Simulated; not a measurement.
# Ir2Rb2Br6, BLYP: a self-consistent calculation at fixed positions

Program: an electronic-structure code (development build), plane waves with its own PAW datasets. The cell is a known structure type with other elements put in, at an estimated volume. It was generated, and needn't be a real material.

## Input

Lengths are in Å, energies in eV and positions fractional. Keys for the starting density, mixing and convergence are left out.

```yaml
crystal:
  lattice:
    - [3.631785, 6.290434, 0.0]
    - [-3.631785, 6.290434, 0.0]
    - [0.0, 0.0, 6.204217]
  atoms:
    - { symbol: Ir, position: [0.0, 0.0, 0.0] }
    - { symbol: Ir, position: [0.0, 0.0, 0.5] }
    - { symbol: Rb, position: [0.3333, 0.3334, 0.75] }
    - { symbol: Rb, position: [0.6666, 0.6667, 0.25] }
    - { symbol: Br, position: [0.157, 0.686, 0.25] }
    - { symbol: Br, position: [0.314, 0.843, 0.75] }
    - { symbol: Br, position: [0.157, 0.157, 0.25] }
    - { symbol: Br, position: [0.843, 0.314, 0.75] }
    - { symbol: Br, position: [0.686, 0.157, 0.25] }
    - { symbol: Br, position: [0.843, 0.843, 0.75] }
kpoints:
  mp_grid: { grid: [3, 3, 3], shift: [0.0, 0.0, 0.5] }
magnetization:
  spin_polarized: false
scf:
  occupations: { method: fermi_dirac }
  lower_state_search: "off"
hamiltonian:
  pseudopotentials: { kind: paw }
  xc: blyp
basis:
  ecutwfc: 420
```

## Result

- Free energy: -47254.2591 eV per cell, -4725.4259 eV per atom (its zero depends on the PAW datasets)
- Energy extrapolated to zero smearing: -47254.1345 eV per cell
- Valence electrons: 94
- k-points at the start of the run: 8
- Spin: not polarised

Electrons near each atom are the smooth valence density's integral over a sphere (radii in Å: Ir 1.40, Rb 1.40, Br 1.40). The spheres may overlap, only waves up to 11 Å⁻¹ are summed, and the values aren't ionic charges.

| Atom | Electrons |
|---|---|
| Ir 1 | 16.10 |
| Ir 2 | 16.10 |
| Rb 3 | 7.44 |
| Rb 4 | 7.44 |
| Br 5 | 6.23 |
| Br 6 | 6.23 |
| Br 7 | 6.23 |
| Br 8 | 6.23 |
| Br 9 | 6.23 |
| Br 10 | 6.23 |

Long-wave Fourier components of the smooth valence density, as its integral over the cell times exp(-iG·r), in electrons:

| h k l | d, Å | Re | Im |
|---|---|---|---|
| 0 1 0 | 6.290 | 30.7 | 0.00 |
| 1 0 0 | 6.290 | 30.7 | 0.00 |
| 1 1 0 | 6.290 | 30.7 | 0.00 |
| 0 1 1 | 4.417 | 3.36 | 0.00 |
| 0 1 -1 | 4.417 | -3.36 | 0.00 |
| 1 0 1 | 4.417 | 3.36 | 0.00 |
| 1 0 -1 | 4.417 | -3.36 | 0.00 |
| 1 1 1 | 4.417 | -3.36 | 0.00 |
| 1 1 -1 | 4.417 | 3.36 | 0.00 |
| 1 -1 0 | 3.632 | 25.9 | 0.01 |
| 1 2 0 | 3.632 | 25.9 | 0.00 |
| 2 1 0 | 3.632 | 25.9 | 0.00 |
| 0 2 0 | 3.145 | 7.29 | 0.00 |
| 2 0 0 | 3.145 | 7.29 | 0.00 |

This state isn't known to be the ground state.
